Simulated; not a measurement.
# Tl4Zr2S6, a composed functional: a self-consistent calculation at fixed positions

Program: an electronic-structure code (development build), plane waves with its own PAW datasets. The cell is a slab in vacuum. It was generated, and needn't be a real material.

## Input

Lengths are in Å, energies in eV and positions fractional. Keys for the starting density, mixing and convergence are left out.

```yaml
crystal:
  lattice:
    - [7.416872, 0.0, 0.0]
    - [-1.087631, -10.115952, 0.0]
    - [0.0, 0.0, 18.90476772]
  atoms:
    - { symbol: Tl, position: [0.062442, 0.654749, 0.45333148] }
    - { symbol: Tl, position: [0.938673, 0.331535, 0.5503064] }
    - { symbol: Tl, position: [0.747678, 0.0046, 0.45124606] }
    - { symbol: Tl, position: [0.238264, 0.991666, 0.54821489] }
    - { symbol: Zr, position: [0.413997, 0.336553, 0.44984435] }
    - { symbol: Zr, position: [0.578927, 0.652968, 0.54848594] }
    - { symbol: S, position: [0.140262, 0.191812, 0.45029281] }
    - { symbol: S, position: [0.85673, 0.806349, 0.55037797] }
    - { symbol: S, position: [0.462928, 0.781462, 0.44962203] }
    - { symbol: S, position: [0.540186, 0.20731, 0.54992495] }
    - { symbol: S, position: [0.691412, 0.514675, 0.4498276] }
    - { symbol: S, position: [0.309375, 0.480353, 0.54980085] }
kpoints:
  mp_grid: { grid: [3, 2, 1], shift: [0.0, 0.5, 0.0] }
magnetization:
  spin_polarized: false
scf:
  occupations: { method: cold, width: 0.0163 }
  lower_state_search: "off"
hamiltonian:
  pseudopotentials: { kind: paw }
  xc: { exchange: slater, correlation: lyp }
efield:
  axis: 3
  dipole_correction: true
  amplitude: -0.166
basis:
  ecutwfc: 420
```

## Result

- Free energy: -57332.1793 eV per cell, -4777.6816 eV per atom (its zero depends on the PAW datasets)
- Energy extrapolated to zero smearing: -57332.1793 eV per cell
- Valence electrons: 112
- k-points at the start of the run: 3
- Spin: not polarised

Electrons near each atom are the smooth valence density's integral over a sphere (radii in Å: Tl 1.40, Zr 1.40, S 1.32). The spheres may overlap, only waves up to 11 Å⁻¹ are summed, and the values aren't ionic charges.

| Atom | Electrons |
|---|---|
| Tl 1 | 11.15 |
| Tl 2 | 11.15 |
| Tl 3 | 11.15 |
| Tl 4 | 11.15 |
| Zr 5 | 10.00 |
| Zr 6 | 10.03 |
| S 7 | 5.26 |
| S 8 | 5.22 |
| S 9 | 5.15 |
| S 10 | 5.13 |
| S 11 | 5.26 |
| S 12 | 5.28 |

Long-wave Fourier components of the smooth valence density, as the integral over the cell of the density times exp(-iG·r), in electrons:

| h k l | d, Å | Re | Im |
|---|---|---|---|
| 0 0 1 | 18.905 | -105 | 0.20 |
| 0 1 0 | 10.116 | -5.08 | -0.68 |
| 0 0 2 | 9.452 | 84.4 | -0.31 |
| 0 1 1 | 8.919 | 5.68 | 0.65 |
| 0 1 -1 | 8.919 | 3.77 | 0.47 |
| 1 0 0 | 7.374 | -3.35 | -0.23 |
| 0 1 2 | 6.907 | -5.50 | -0.40 |
| 0 1 -2 | 6.907 | -2.05 | -0.06 |
| 1 0 1 | 6.870 | 4.00 | 0.80 |
| 1 0 -1 | 6.870 | 2.22 | -0.29 |
| 0 0 3 | 6.302 | -56.7 | 0.28 |
| 1 -1 0 | 6.288 | 8.98 | 0.79 |
| 1 -1 1 | 5.966 | -7.15 | -0.60 |
| 1 -1 -1 | 5.966 | -9.50 | -0.81 |

This state isn't known to be the ground state.
